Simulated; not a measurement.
# LuS2Rb, a composed functional: a self-consistent calculation at fixed positions

Program: an electronic-structure code (development build), plane waves with its own PAW datasets. The cell matches entry 4030790 of the Crystallography Open Database, at 1.017 times its volume per atom.

## Input

Lengths are in Å, energies in eV and positions fractional. Keys for the starting density, mixing and convergence are left out.

```yaml
crystal:
  lattice:
    - [2.006655, 3.475622, 0.0]
    - [-2.006655, 3.475622, 0.0]
    - [0.0, -2.317081, 7.655227]
  atoms:
    - { symbol: Lu, position: [0.5, 0.5, 0.5] }
    - { symbol: S, position: [0.2303, 0.2303, 0.6909] }
    - { symbol: S, position: [0.7697, 0.7697, 0.3091] }
    - { symbol: Rb, position: [0.0, 0.0, 0.0] }
kpoints:
  mp_grid: { grid: [3, 3, 1], shift: [0, 0, 0] }
magnetization:
  spin_polarized: false
scf:
  occupations: { method: cold, width: 0.0109 }
hamiltonian:
  pseudopotentials: { kind: paw }
  xc:
    exchange: pbe
    correlation: pbe
    exx: { coeff: 0.243, omega: 0.208 }
basis:
  ecutwfc: 420
```

## Result

The hybrid ran on the mesh above. Its free energy and density were then corrected to a 5×5×3 mesh, by adding the change that a PBE run showed between the two meshes.

- Free energy: -19814.9408 eV per cell, -4953.7352 eV per atom (its zero depends on the PAW datasets)
- Valence electrons: 46
- k-points at the start of the run: 4
- Spin: not polarised

Electrons near each atom are the smooth valence density's integral over a sphere (radii in Å: Lu 1.40, S 1.32, Rb 1.40). The spheres may overlap, only waves up to 11 Å⁻¹ are summed, and the values aren't ionic charges.

| Atom | Electrons |
|---|---|
| Lu 1 | 22.74 |
| S 2 | 5.42 |
| S 3 | 5.42 |
| Rb 4 | 7.49 |

Long-wave Fourier components of the smooth valence density, as its integral over the cell times exp(-iG·r), in electrons:

| h k l | d, Å | Re | Im |
|---|---|---|---|
| 0 0 1 | 7.655 | -19.4 | 0.00 |
| 0 0 2 | 3.828 | 19.0 | 0.00 |
| 1 1 -1 | 3.437 | -12.6 | 0.00 |
| 0 1 0 | 3.437 | -12.6 | 0.00 |
| 1 0 0 | 3.437 | -12.6 | 0.00 |
| 0 1 -1 | 3.327 | 16.6 | 0.00 |
| 1 0 -1 | 3.327 | 16.6 | 0.00 |
| 1 1 0 | 3.327 | 16.6 | 0.00 |
| 0 1 1 | 2.973 | 25.9 | 0.00 |
| 1 0 1 | 2.973 | 25.9 | 0.00 |
| 1 1 -2 | 2.973 | 25.9 | 0.00 |
| 0 1 -2 | 2.772 | -9.94 | 0.00 |
| 1 0 -2 | 2.772 | -9.94 | 0.00 |
| 1 1 1 | 2.772 | -9.95 | 0.00 |

This state isn't known to be the ground state.
